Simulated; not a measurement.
# Cu2S2, r2SCAN: a self-consistent calculation at fixed positions

Program: an electronic-structure code (development build), plane waves with its own PAW datasets. The cell is a known structure type with other elements put in, at an estimated volume. It was generated, and needn't be a real material.

## Input

Lengths are in Å, energies in eV and positions fractional. Keys for the starting density, mixing and convergence are left out.

```yaml
crystal:
  lattice:
    - [4.077544, 0.0, 0.0]
    - [0.0, 4.077544, 0.0]
    - [0.0, 0.0, 3.780063]
  atoms:
    - { symbol: Cu, position: [0.0, 0.5, 0.5] }
    - { symbol: Cu, position: [0.5, 0.0, 0.5] }
    - { symbol: S, position: [0.5, 0.5, 0.0] }
    - { symbol: S, position: [0.0, 0.0, 0.0] }
kpoints:
  mp_grid: { grid: [5, 5, 5], shift: [0.5, 0.5, 0.5] }
magnetization:
  spin_polarized: false
scf:
  occupations: { method: fermi_dirac, width: 0.1238 }
  lower_state_search: "off"
hamiltonian:
  pseudopotentials: { kind: paw }
  xc: r2scan
basis:
  ecutwfc: 500
```

## Result

- Free energy: -15072.2378 eV per cell, -3768.0594 eV per atom (its zero depends on the PAW datasets)
- Energy extrapolated to zero smearing: -15072.1990 eV per cell
- Valence electrons: 50
- k-points at the start of the run: 18
- Spin: not polarised

Electrons near each atom are the smooth valence density's integral over a sphere (radii in Å: Cu 1.40, S 1.32). The spheres may overlap, only waves up to 11 Å⁻¹ are summed, and the values aren't ionic charges.

| Atom | Electrons |
|---|---|
| Cu 1 | 18.11 |
| Cu 2 | 18.11 |
| S 3 | 5.10 |
| S 4 | 5.10 |

Long-wave Fourier components of the smooth valence density, as its integral over the cell times exp(-iG·r), in electrons:

| h k l | d, Å | Re | Im |
|---|---|---|---|
| 0 0 1 | 3.780 | -24.7 | 0.00 |
| 1 1 0 | 2.883 | -23.8 | 0.00 |
| 1 -1 0 | 2.883 | -23.8 | 0.00 |
| 1 1 1 | 2.292 | 27.9 | 0.00 |
| 1 1 -1 | 2.292 | 27.9 | 0.00 |
| 1 -1 1 | 2.292 | 27.9 | 0.00 |
| 1 -1 -1 | 2.292 | 27.9 | 0.00 |
| 0 2 0 | 2.039 | 25.0 | 0.00 |
| 2 0 0 | 2.039 | 25.0 | 0.00 |
| 0 0 2 | 1.890 | 22.9 | 0.00 |
| 0 2 1 | 1.794 | -20.2 | 0.00 |
| 0 2 -1 | 1.794 | -20.2 | 0.00 |
| 2 0 1 | 1.794 | -20.2 | 0.00 |
| 2 0 -1 | 1.794 | -20.2 | 0.00 |

This state isn't known to be the ground state.
